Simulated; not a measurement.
# Si8C9, r2SCAN: a self-consistent calculation at fixed positions

Program: an electronic-structure code (development build), plane waves with its own PAW datasets. The cell is a slab in vacuum. It was generated, and needn't be a real material.

## Input

Lengths are in Å, energies in eV and positions fractional. Keys for the starting density, mixing and convergence are left out.

```yaml
crystal:
  lattice:
    - [9.28295737, 0.0, 0.0]
    - [-4.64147868, 8.0392769, 0.0]
    - [0.0, 0.0, 12.0]
  atoms:
    - { symbol: Si, position: [0.0, 0.333333333, 0.5] }
    - { symbol: Si, position: [0.0, 0.666666667, 0.5] }
    - { symbol: Si, position: [0.333333333, 0.0, 0.5] }
    - { symbol: Si, position: [0.333333333, 0.333333333, 0.5] }
    - { symbol: Si, position: [0.333333333, 0.666666667, 0.5] }
    - { symbol: Si, position: [0.666666667, 0.0, 0.5] }
    - { symbol: Si, position: [0.666666667, 0.333333333, 0.5] }
    - { symbol: Si, position: [0.666666667, 0.666666667, 0.5] }
    - { symbol: C, position: [0.111111111, 0.222222222, 0.5] }
    - { symbol: C, position: [0.111111111, 0.555555556, 0.5] }
    - { symbol: C, position: [0.111111111, 0.888888889, 0.5] }
    - { symbol: C, position: [0.444444444, 0.222222222, 0.5] }
    - { symbol: C, position: [0.444444444, 0.555555556, 0.5] }
    - { symbol: C, position: [0.444444444, 0.888888889, 0.5] }
    - { symbol: C, position: [0.777777778, 0.222222222, 0.5] }
    - { symbol: C, position: [0.777777778, 0.555555556, 0.5] }
    - { symbol: C, position: [0.777777778, 0.888888889, 0.5] }
kpoints:
  mp_grid: { grid: [3, 3, 1], shift: [0.0, 0.0, 0.0] }
magnetization:
  spin_polarized: true
  initial_magnetization: 1.0
scf:
  occupations: { method: fermi_dirac }
hamiltonian:
  pseudopotentials: { kind: paw }
  xc: r2scan
basis:
  ecutwfc: 500
total_charge: -3
```

## Result

- Free energy: -7365.8008 eV per cell, -433.2824 eV per atom (its zero depends on the PAW datasets)
- Energy extrapolated to zero smearing: -7365.7540 eV per cell
- Valence electrons: 71
- k-points at the start of the run: 3
- Spin: collinear
- Total spin moment of the cell: about 1.6 μB

Electrons near each atom are the smooth valence density's integral over a sphere (radii in Å: Si 1.40, C 1.06). The spheres may overlap, only waves up to 11 Å⁻¹ are summed, and the values aren't ionic charges. The spin moments are the program's own, from other spheres that don't overlap.

| Atom | Electrons | Spin moment, μB |
|---|---|---|
| Si 1 | 4.47 | 0.00 |
| Si 2 | 4.47 | 0.00 |
| Si 3 | 4.47 | 0.00 |
| Si 4 | 4.47 | 0.00 |
| Si 5 | 4.46 | 0.00 |
| Si 6 | 4.47 | 0.00 |
| Si 7 | 4.49 | 0.00 |
| Si 8 | 4.47 | 0.00 |
| C 9 | 3.82 | 0.37 |
| C 10 | 4.23 | 0.04 |
| C 11 | 3.82 | 0.37 |
| C 12 | 4.24 | 0.00 |
| C 13 | 4.23 | 0.04 |
| C 14 | 4.23 | 0.04 |
| C 15 | 4.24 | 0.00 |
| C 16 | 4.24 | 0.00 |
| C 17 | 3.82 | 0.37 |

Long-wave Fourier components of the smooth valence density, as its integral over the cell times exp(-iG·r), in electrons:

| h k l | d, Å | Re | Im |
|---|---|---|---|
| 0 0 1 | 12.000 | -65.2 | 0.00 |
| 0 1 0 | 8.039 | -3.05 | 0.03 |
| 1 0 0 | 8.039 | -3.05 | -0.03 |
| 1 -1 0 | 8.039 | -3.05 | 0.03 |
| 0 1 1 | 6.679 | 2.81 | -0.02 |
| 0 1 -1 | 6.679 | 2.81 | -0.02 |
| 1 0 1 | 6.679 | 2.81 | 0.02 |
| 1 0 -1 | 6.679 | 2.81 | 0.02 |
| 1 -1 1 | 6.679 | 2.81 | -0.02 |
| 1 -1 -1 | 6.679 | 2.81 | -0.02 |
| 0 0 2 | 6.000 | 55.4 | 0.00 |
| 0 1 2 | 4.808 | -2.36 | -0.01 |
| 0 1 -2 | 4.808 | -2.36 | -0.01 |
| 1 0 2 | 4.808 | -2.36 | 0.01 |

This state isn't known to be the ground state.
